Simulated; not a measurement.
# NdBi2O4Cl, PBE +U: a self-consistent calculation at fixed positions

Program: an electronic-structure code (development build), plane waves with its own PAW datasets. The cell is a known structure type with other elements put in, at an estimated volume. It was generated, and needn't be a real material.

## Input

Lengths are in Å, energies in eV and positions fractional. Keys for the starting density, mixing and convergence are left out.

```yaml
crystal:
  lattice:
    - [3.874917, 0.0, 0.0]
    - [0.0, 3.874917, 0.0]
    - [0.0, 0.0, 9.095573]
  atoms:
    - { symbol: Nd, position: [0.0, 0.0, 0.0] }
    - { symbol: Bi, position: [0.5, 0.5, 0.7242] }
    - { symbol: Bi, position: [0.5, 0.5, 0.2758] }
    - { symbol: O, position: [0.5, 0.0, 0.839] }
    - { symbol: O, position: [0.0, 0.5, 0.839] }
    - { symbol: O, position: [0.5, 0.0, 0.161] }
    - { symbol: O, position: [0.0, 0.5, 0.161] }
    - { symbol: Cl, position: [0.0, 0.0, 0.5] }
kpoints:
  mp_grid: { grid: [5, 5, 2], shift: [0.5, 0.5, 0.0] }
magnetization:
  spin_polarized: true
scf:
  occupations: { method: gaussian, width: 0.1886 }
hamiltonian:
  pseudopotentials: { kind: paw }
  xc: pbe
  hubbard:
    projectors: all-electron-ortho-atomic
    sites:
      - { species: Nd, l: f, u_eff: 6.18 }
      - { species: O, l: p, u_eff: 0.0 }
    v: [{ species: [Nd, O], l: [f, p], v: 1.4, r_cut: 2.914 }]
basis:
  ecutwfc: 420
```

## Result

- Free energy: -35478.3953 eV per cell, -4434.7994 eV per atom (its zero depends on the PAW datasets)
- Energy extrapolated to zero smearing: -35478.3953 eV per cell
- Valence electrons: 75
- k-points at the start of the run: 26 (the crystal's symmetry wasn't imposed)
- Spin: collinear
- Total spin moment of the cell: about 3.0 μB

Electrons near each atom are the smooth valence density's integral over a sphere (radii in Å: Nd 1.40, Bi 1.40, O 0.95, Cl 1.28). The spheres may overlap, only waves up to 11 Å⁻¹ are summed, and the values aren't ionic charges. The spin moments are the program's own, from other spheres that don't overlap.

| Atom | Electrons | Spin moment, μB |
|---|---|---|
| Nd 1 | 11.56 | 2.90 |
| Bi 2 | 12.78 | 0.00 |
| Bi 3 | 12.78 | 0.00 |
| O 4 | 5.73 | -0.01 |
| O 5 | 5.73 | -0.01 |
| O 6 | 5.73 | -0.01 |
| O 7 | 5.73 | -0.01 |
| Cl 8 | 6.18 | 0.00 |

Long-wave Fourier components of the smooth valence density, as its integral over the cell times exp(-iG·r), in electrons:

| h k l | d, Å | Re | Im |
|---|---|---|---|
| 0 0 1 | 9.096 | 14.0 | 0.00 |
| 0 0 2 | 4.548 | -15.0 | 0.00 |
| 0 1 0 | 3.875 | -6.15 | 0.00 |
| 1 0 0 | 3.875 | -6.15 | 0.00 |
| 0 1 1 | 3.565 | 6.69 | 0.00 |
| 0 1 -1 | 3.565 | 6.69 | 0.00 |
| 1 0 1 | 3.565 | 6.69 | 0.00 |
| 1 0 -1 | 3.565 | 6.69 | 0.00 |
| 0 0 3 | 3.032 | -7.64 | 0.00 |
| 0 1 2 | 2.950 | 24.5 | 0.00 |
| 0 1 -2 | 2.950 | 24.5 | 0.00 |
| 1 0 2 | 2.950 | 24.5 | 0.00 |
| 1 0 -2 | 2.950 | 24.5 | 0.00 |
| 1 1 0 | 2.740 | 5.99 | 0.00 |

This state isn't known to be the ground state. An open f shell has many self-consistent states, and a run often ends in a higher one.
